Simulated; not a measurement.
# Li4As2Cu2, a composed functional: a self-consistent calculation at fixed positions

Program: an electronic-structure code (development build), plane waves with its own PAW datasets. The cell is a known structure type with other elements put in, at an estimated volume. It was generated, and needn't be a real material.

## Input

Lengths are in Å, energies in eV and positions fractional. Keys for the starting density, mixing and convergence are left out.

```yaml
crystal:
  lattice:
    - [2.045751, 3.543342, 0.0]
    - [-2.045751, 3.543342, 0.0]
    - [0.0, 0.0, 7.812797]
  atoms:
    - { symbol: Li, position: [0.3333, 0.3334, 0.58] }
    - { symbol: Li, position: [0.6667, 0.6666, 0.42] }
    - { symbol: Li, position: [0.3333, 0.3334, 0.88] }
    - { symbol: Li, position: [0.6667, 0.6666, 0.12] }
    - { symbol: As, position: [0.3333, 0.3334, 0.24] }
    - { symbol: As, position: [0.6667, 0.6666, 0.76] }
    - { symbol: Cu, position: [0.0, 0.0, 0.229] }
    - { symbol: Cu, position: [0.0, 0.0, 0.771] }
kpoints:
  mp_grid: { grid: [5, 5, 3], shift: [0.0, 0.0, 0.5] }
magnetization:
  spin_polarized: false
scf:
  occupations: { method: methfessel_paxton, width: 0.0199 }
  lower_state_search: "off"
hamiltonian:
  pseudopotentials: { kind: paw }
  xc:
    exchange: { pbe: { weight: 1.0, kappa: 0.566, mu: 0.2415 } }
    correlation: lyp
basis:
  ecutwfc: 420
```

## Result

- Free energy: -23804.5349 eV per cell, -2975.5669 eV per atom (its zero depends on the PAW datasets)
- Energy extrapolated to zero smearing: -23804.5350 eV per cell
- Valence electrons: 80
- k-points at the start of the run: 24
- Spin: not polarised

Electrons near each atom are the smooth valence density's integral over a sphere (radii in Å: Li 1.40, As 1.40, Cu 1.40). The spheres may overlap, only waves up to 11 Å⁻¹ are summed, and the values aren't ionic charges.

| Atom | Electrons |
|---|---|
| Li 1 | 2.79 |
| Li 2 | 2.79 |
| Li 3 | 3.09 |
| Li 4 | 3.09 |
| As 5 | 14.39 |
| As 6 | 14.39 |
| Cu 7 | 18.84 |
| Cu 8 | 18.84 |

Long-wave Fourier components of the smooth valence density, as the integral over the cell of the density times exp(-iG·r), in electrons:

| h k l | d, Å | Re | Im |
|---|---|---|---|
| 0 0 1 | 7.813 | 5.78 | 0.00 |
| 0 0 2 | 3.906 | -51.9 | 0.00 |
| 0 1 0 | 3.543 | 15.9 | 0.00 |
| 1 0 0 | 3.543 | 15.9 | 0.00 |
| 1 1 0 | 3.543 | 15.9 | 0.00 |
| 0 1 1 | 3.227 | -10.8 | 0.00 |
| 0 1 -1 | 3.227 | 18.0 | 0.00 |
| 1 0 1 | 3.227 | -10.9 | 0.00 |
| 1 0 -1 | 3.227 | 18.0 | 0.00 |
| 1 1 1 | 3.227 | 18.0 | 0.00 |
| 1 1 -1 | 3.227 | -10.9 | 0.00 |
| 0 1 2 | 2.624 | -19.7 | 0.00 |
| 0 1 -2 | 2.624 | -16.8 | 0.00 |
| 1 0 2 | 2.624 | -19.8 | 0.00 |

This state isn't known to be the ground state.
